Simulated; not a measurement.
# Pt, PBEsol: a self-consistent calculation at fixed positions

Program: an electronic-structure code (development build), plane waves with its own PAW datasets. The system is an isolated atom, molecule or cluster in a periodic box.

## Input

Lengths are in Å, energies in eV and positions fractional. Keys for the starting density, mixing and convergence are left out.

```yaml
crystal:
  lattice:
    - [7.886119, 0.0, 0.0]
    - [0.0, 7.842258, 0.0]
    - [0.0, 0.0, 8.34352]
  atoms:
    - { symbol: Pt, position: [0.5, 0.5, 0.5], spin: 2.0 }
kpoints:
  mp_grid: { grid: [1, 1, 1], shift: [0.0, 0.0, 0.0] }
magnetization:
  spin_polarized: true
scf:
  occupations: { method: methfessel_paxton, width: 0.1221 }
hamiltonian:
  pseudopotentials: { kind: paw }
  xc: pbesol
basis:
  ecutwfc: 420
```

## Result

- Free energy: -12377.4549 eV per cell, -12377.4549 eV per atom (its zero depends on the PAW datasets)
- Energy extrapolated to zero smearing: -12377.4482 eV per cell
- Valence electrons: 18
- k-points at the start of the run: 1 (the crystal's symmetry wasn't imposed)
- Spin: collinear
- Total spin moment of the cell: about 2.0 μB

Electrons near each atom are the smooth valence density's integral over a sphere (radii in Å: Pt 1.40). The spheres may overlap, only waves up to 11 Å⁻¹ are summed, and the values aren't ionic charges. The spin moments are the program's own, from other spheres that don't overlap.

| Atom | Electrons | Spin moment, μB |
|---|---|---|
| Pt 1 | 16.45 | 1.99 |

Long-wave Fourier components of the smooth valence density, as its integral over the cell times exp(-iG·r), in electrons:

| h k l | d, Å | Re | Im |
|---|---|---|---|
| 0 0 1 | 8.344 | -16.7 | 0.00 |
| 1 0 0 | 7.886 | -16.6 | 0.00 |
| 0 1 0 | 7.842 | -16.6 | 0.00 |
| 1 0 1 | 5.731 | 15.5 | 0.00 |
| 1 0 -1 | 5.731 | 15.5 | 0.00 |
| 0 1 1 | 5.714 | 15.4 | 0.00 |
| 0 1 -1 | 5.714 | 15.4 | 0.00 |
| 1 1 0 | 5.561 | 15.3 | 0.00 |
| 1 -1 0 | 5.561 | 15.3 | 0.00 |
| 1 1 1 | 4.627 | -14.3 | 0.00 |
| 1 1 -1 | 4.627 | -14.3 | 0.00 |
| 1 -1 1 | 4.627 | -14.3 | 0.00 |
| 1 -1 -1 | 4.627 | -14.3 | 0.00 |
| 0 0 2 | 4.172 | 13.7 | 0.00 |

This state isn't known to be the ground state.
